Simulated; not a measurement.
# ZnS, BLYP: a self-consistent calculation at fixed positions

Program: an electronic-structure code (development build), plane waves with its own PAW datasets. The cell is a known structure type with other elements put in, at an estimated volume. It was generated, and needn't be a real material.

## Input

Lengths are in Å, energies in eV and positions fractional. Keys for the starting density, mixing and convergence are left out.

```yaml
crystal:
  lattice:
    - [0.0, 2.648837, 2.648837]
    - [2.648837, 0.0, 2.648837]
    - [2.648837, 2.648837, 0.0]
  atoms:
    - { symbol: Zn, position: [0.0, 0.0, 0.0] }
    - { symbol: S, position: [0.25, 0.25, 0.25] }
kpoints:
  mp_grid: { grid: [6, 6, 6], shift: [0.0, 0.0, 0.0] }
magnetization:
  spin_polarized: false
scf:
  occupations: { method: fermi_dirac }
  lower_state_search: "off"
hamiltonian:
  pseudopotentials: { kind: paw }
  xc: blyp
basis:
  ecutwfc: 420
```

## Result

- Free energy: -4236.6848 eV per cell, -2118.3424 eV per atom (its zero depends on the PAW datasets)
- Energy extrapolated to zero smearing: -4236.6848 eV per cell
- Valence electrons: 18
- k-points at the start of the run: 16
- Spin: not polarised

Electrons near each atom are the smooth valence density's integral over a sphere (radii in Å: Zn 1.40, S 1.32). The spheres may overlap, only waves up to 11 Å⁻¹ are summed, and the values aren't ionic charges.

| Atom | Electrons |
|---|---|
| Zn 1 | 11.67 |
| S 2 | 5.53 |

Long-wave Fourier components of the smooth valence density, as its integral over the cell times exp(-iG·r), in electrons:

| h k l | d, Å | Re | Im |
|---|---|---|---|
| 0 0 1 | 3.059 | 8.51 | -2.78 |
| 0 1 0 | 3.059 | 8.51 | -2.78 |
| 1 0 0 | 3.059 | 8.51 | -2.78 |
| 1 1 1 | 3.059 | 8.51 | 2.78 |
| 0 1 1 | 2.649 | 5.75 | 0.00 |
| 1 0 1 | 2.649 | 5.75 | 0.00 |
| 1 1 0 | 2.649 | 5.75 | 0.00 |
| 0 1 -1 | 1.873 | 6.63 | 0.00 |
| 1 0 -1 | 1.873 | 6.63 | 0.00 |
| 1 1 2 | 1.873 | 6.63 | 0.00 |
| 1 -1 0 | 1.873 | 6.63 | 0.00 |
| 1 2 1 | 1.873 | 6.63 | 0.00 |
| 2 1 1 | 1.873 | 6.63 | 0.00 |
| 0 1 2 | 1.597 | 5.16 | 0.09 |

This state isn't known to be the ground state.
